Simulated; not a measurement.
# F6Cs3Ag, PBE: a self-consistent calculation at fixed positions

Program: an electronic-structure code (development build), plane waves with its own PAW datasets. The cell is a known structure type with other elements put in, then strained and with its atoms displaced. It was generated, and needn't be a real material.

## Input

Lengths are in Å, energies in eV and positions fractional. Keys for the starting density, mixing and convergence are left out.

```yaml
crystal:
  lattice:
    - [-0.0042, 4.811964, 4.781952]
    - [4.830948, 0.008652, 4.7691]
    - [4.835598, 4.803763, 0.004002]
  atoms:
    - { symbol: F, position: [0.760851, 0.225186, 0.241052] }
    - { symbol: F, position: [0.229098, 0.779757, 0.212522] }
    - { symbol: F, position: [0.253696, 0.760227, 0.765325] }
    - { symbol: F, position: [0.768285, 0.246324, 0.775931] }
    - { symbol: F, position: [0.244775, 0.21689, 0.796474] }
    - { symbol: F, position: [0.76267, 0.784318, 0.222551] }
    - { symbol: Cs, position: [0.506295, 0.503628, 0.49933] }
    - { symbol: Ag, position: [0.003787, 0.001747, 0.990047] }
    - { symbol: Cs, position: [0.269538, 0.232238, 0.242511] }
    - { symbol: Cs, position: [0.748995, 0.722435, 0.760903] }
kpoints:
  mp_grid: { grid: [3, 3, 3], shift: [0.5, 0.0, 0.5] }
magnetization:
  spin_polarized: false
scf:
  occupations: { method: fermi_dirac }
  lower_state_search: "off"
hamiltonian:
  pseudopotentials: { kind: paw }
  xc: pbe
basis:
  ecutwfc: 420
```

## Result

- Free energy: -29456.7618 eV per cell, -2945.6762 eV per atom (its zero depends on the PAW datasets)
- Energy extrapolated to zero smearing: -29456.6656 eV per cell
- Valence electrons: 88
- k-points at the start of the run: 14
- Spin: not polarised

Electrons near each atom are the smooth valence density's integral over a sphere (radii in Å: F 0.96, Cs 1.40, Ag 1.40). The spheres may overlap, only waves up to 11 Å⁻¹ are summed, and the values aren't ionic charges.

| Atom | Electrons |
|---|---|
| F 1 | 6.62 |
| F 2 | 6.62 |
| F 3 | 6.63 |
| F 4 | 6.64 |
| F 5 | 6.63 |
| F 6 | 6.63 |
| Cs 7 | 6.76 |
| Ag 8 | 17.82 |
| Cs 9 | 6.68 |
| Cs 10 | 6.68 |

Long-wave Fourier components of the smooth valence density, as its integral over the cell times exp(-iG·r), in electrons:

| h k l | d, Å | Re | Im |
|---|---|---|---|
| 1 0 0 | 5.557 | 12.0 | -0.11 |
| 1 1 1 | 5.550 | 16.1 | 0.64 |
| 0 0 1 | 5.544 | 17.5 | 0.86 |
| 0 1 0 | 5.537 | 15.4 | -0.16 |
| 0 1 1 | 4.835 | 23.3 | -2.52 |
| 1 0 1 | 4.803 | 23.6 | -1.28 |
| 1 1 0 | 4.774 | 23.6 | -2.44 |
| 1 1 2 | 3.408 | 14.0 | 0.29 |
| 1 -1 0 | 3.408 | 13.3 | -1.92 |
| 1 0 -1 | 3.400 | 13.4 | -2.12 |
| 1 2 1 | 3.394 | 13.5 | 0.88 |
| 2 1 1 | 3.392 | 13.6 | 0.66 |
| 0 1 -1 | 3.380 | 14.5 | 1.53 |
| 1 -1 -1 | 2.913 | 8.73 | -0.74 |

This state isn't known to be the ground state.
